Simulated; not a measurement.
# Ge4S4, LDA: a self-consistent calculation at fixed positions

Program: an electronic-structure code (development build), plane waves with its own PAW datasets. The cell is a known structure type with other elements put in, at an estimated volume. It was generated, and needn't be a real material.

## Input

Lengths are in Å, energies in eV and positions fractional. Keys for the starting density, mixing and convergence are left out.

```yaml
crystal:
  lattice:
    - [4.29664, 0.0, 0.0]
    - [0.0, 10.565828, 0.0]
    - [0.0, 0.0, 3.75956]
  atoms:
    - { symbol: Ge, position: [0.111, 0.121, 0.25] }
    - { symbol: Ge, position: [0.889, 0.879, 0.75] }
    - { symbol: Ge, position: [0.611, 0.379, 0.75] }
    - { symbol: Ge, position: [0.389, 0.621, 0.25] }
    - { symbol: S, position: [0.5, 0.854, 0.25] }
    - { symbol: S, position: [0.5, 0.146, 0.75] }
    - { symbol: S, position: [0.0, 0.646, 0.75] }
    - { symbol: S, position: [0.0, 0.354, 0.25] }
kpoints:
  mp_grid: { grid: [4, 2, 5], shift: [0.0, 0.0, 0.0] }
magnetization:
  spin_polarized: false
scf:
  occupations: { method: fermi_dirac }
  lower_state_search: "off"
hamiltonian:
  pseudopotentials: { kind: paw }
  xc: lda
basis:
  ecutwfc: 420
```

## Result

- Free energy: -20342.9858 eV per cell, -2542.8732 eV per atom (its zero depends on the PAW datasets)
- Energy extrapolated to zero smearing: -20342.9853 eV per cell
- Valence electrons: 80
- k-points at the start of the run: 18
- Spin: not polarised

Electrons near each atom are the smooth valence density's integral over a sphere (radii in Å: Ge 1.40, S 1.32). The spheres may overlap, only waves up to 11 Å⁻¹ are summed, and the values aren't ionic charges.

| Atom | Electrons |
|---|---|
| Ge 1 | 12.60 |
| Ge 2 | 12.60 |
| Ge 3 | 12.60 |
| Ge 4 | 12.60 |
| S 5 | 5.25 |
| S 6 | 5.25 |
| S 7 | 5.25 |
| S 8 | 5.25 |

Long-wave Fourier components of the smooth valence density, as its integral over the cell times exp(-iG·r), in electrons:

| h k l | d, Å | Re | Im |
|---|---|---|---|
| 0 2 0 | 5.283 | -2.28 | 0.00 |
| 1 1 0 | 3.980 | 15.3 | 0.00 |
| 1 -1 0 | 3.980 | 15.3 | 0.00 |
| 1 2 0 | 3.333 | -25.9 | 0.00 |
| 1 -2 0 | 3.333 | 25.9 | 0.00 |
| 0 2 1 | 3.063 | -28.3 | 0.00 |
| 0 2 -1 | 3.063 | 28.3 | 0.00 |
| 1 0 1 | 2.829 | -23.7 | 0.00 |
| 1 0 -1 | 2.829 | 23.7 | 0.00 |
| 1 1 1 | 2.733 | -26.2 | 0.00 |
| 1 1 -1 | 2.733 | 26.2 | 0.00 |
| 1 -1 1 | 2.733 | 26.2 | 0.00 |
| 1 -1 -1 | 2.733 | -26.2 | 0.00 |
| 1 3 0 | 2.724 | -9.97 | 0.00 |

This state isn't known to be the ground state.
